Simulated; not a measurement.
# Cr4Si2O8, r2SCAN: a self-consistent calculation at fixed positions

Program: an electronic-structure code (development build), plane waves with its own PAW datasets. The cell is strained, with displaced atoms. It was generated, and needn't be a real material.

## Input

Lengths are in Å, energies in eV and positions fractional. Keys for the starting density, mixing and convergence are left out.

```yaml
crystal:
  lattice:
    - [-2.822141, 0.018067, 4.755321]
    - [2.974842, 0.030958, 4.846084]
    - [2.911118, 5.655237, 0.073922]
  atoms:
    - { symbol: Cr, position: [0.456187, 0.508438, 0.242572] }
    - { symbol: Cr, position: [0.736893, 0.758243, 0.239906] }
    - { symbol: Cr, position: [0.480893, 0.509592, 0.738601] }
    - { symbol: Cr, position: [0.258506, 0.21099, 0.741001] }
    - { symbol: Si, position: [0.130213, 0.111405, 0.261735] }
    - { symbol: Si, position: [0.852383, 0.89882, 0.713775] }
    - { symbol: O, position: [0.319233, 0.144171, 0.101453] }
    - { symbol: O, position: [0.136031, 0.32436, 0.351564] }
    - { symbol: O, position: [0.214235, 0.78787, 0.424245] }
    - { symbol: O, position: [0.736335, 0.269879, 0.095152] }
    - { symbol: O, position: [0.674122, 0.841909, 0.919472] }
    - { symbol: O, position: [0.855465, 0.680962, 0.591897] }
    - { symbol: O, position: [0.745127, 0.239668, 0.561695] }
    - { symbol: O, position: [0.227077, 0.784934, 0.891974] }
kpoints:
  mp_grid: { grid: [4, 4, 3], shift: [0.0, 0.0, 0.0] }
magnetization:
  spin_polarized: false
scf:
  occupations: { method: tetrahedron }
  lower_state_search: "off"
hamiltonian:
  pseudopotentials: { kind: paw }
  xc: r2scan
basis:
  ecutwfc: 500
```

## Result

- Free energy: -19355.8534 eV per cell, -1382.5610 eV per atom (its zero depends on the PAW datasets)
- Valence electrons: 112
- k-points at the start of the run: 26
- Spin: not polarised

Electrons near each atom are the smooth valence density's integral over a sphere (radii in Å: Cr 1.40, Si 1.40, O 0.95). The spheres may overlap, only waves up to 11 Å⁻¹ are summed, and the values aren't ionic charges.

| Atom | Electrons |
|---|---|
| Cr 1 | 13.39 |
| Cr 2 | 13.50 |
| Cr 3 | 13.42 |
| Cr 4 | 13.15 |
| Si 5 | 7.23 |
| Si 6 | 5.73 |
| O 7 | 5.82 |
| O 8 | 5.96 |
| O 9 | 5.87 |
| O 10 | 5.73 |
| O 11 | 5.77 |
| O 12 | 5.84 |
| O 13 | 5.83 |
| O 14 | 5.73 |

Long-wave Fourier components of the smooth valence density, as its integral over the cell times exp(-iG·r), in electrons:

| h k l | d, Å | Re | Im |
|---|---|---|---|
| 0 0 1 | 5.649 | -0.71 | -2.25 |
| 1 1 0 | 4.799 | 0.44 | -0.32 |
| 0 1 1 | 4.612 | 14.0 | 3.47 |
| 0 1 0 | 4.581 | -12.6 | 1.51 |
| 1 0 0 | 4.492 | -17.8 | -4.12 |
| 1 0 -1 | 4.487 | -18.7 | 1.11 |
| 1 1 1 | 3.675 | -5.24 | 0.31 |
| 1 1 -1 | 3.639 | -0.17 | -3.55 |
| 0 1 2 | 3.028 | 3.82 | 4.30 |
| 0 1 -1 | 3.002 | -0.11 | -2.06 |
| 1 0 1 | 2.986 | 0.59 | -0.49 |
| 1 0 -2 | 2.982 | 2.95 | 3.94 |
| 1 -1 -1 | 2.897 | -4.52 | 1.31 |
| 0 0 2 | 2.824 | -25.1 | -4.08 |

This state isn't known to be the ground state.
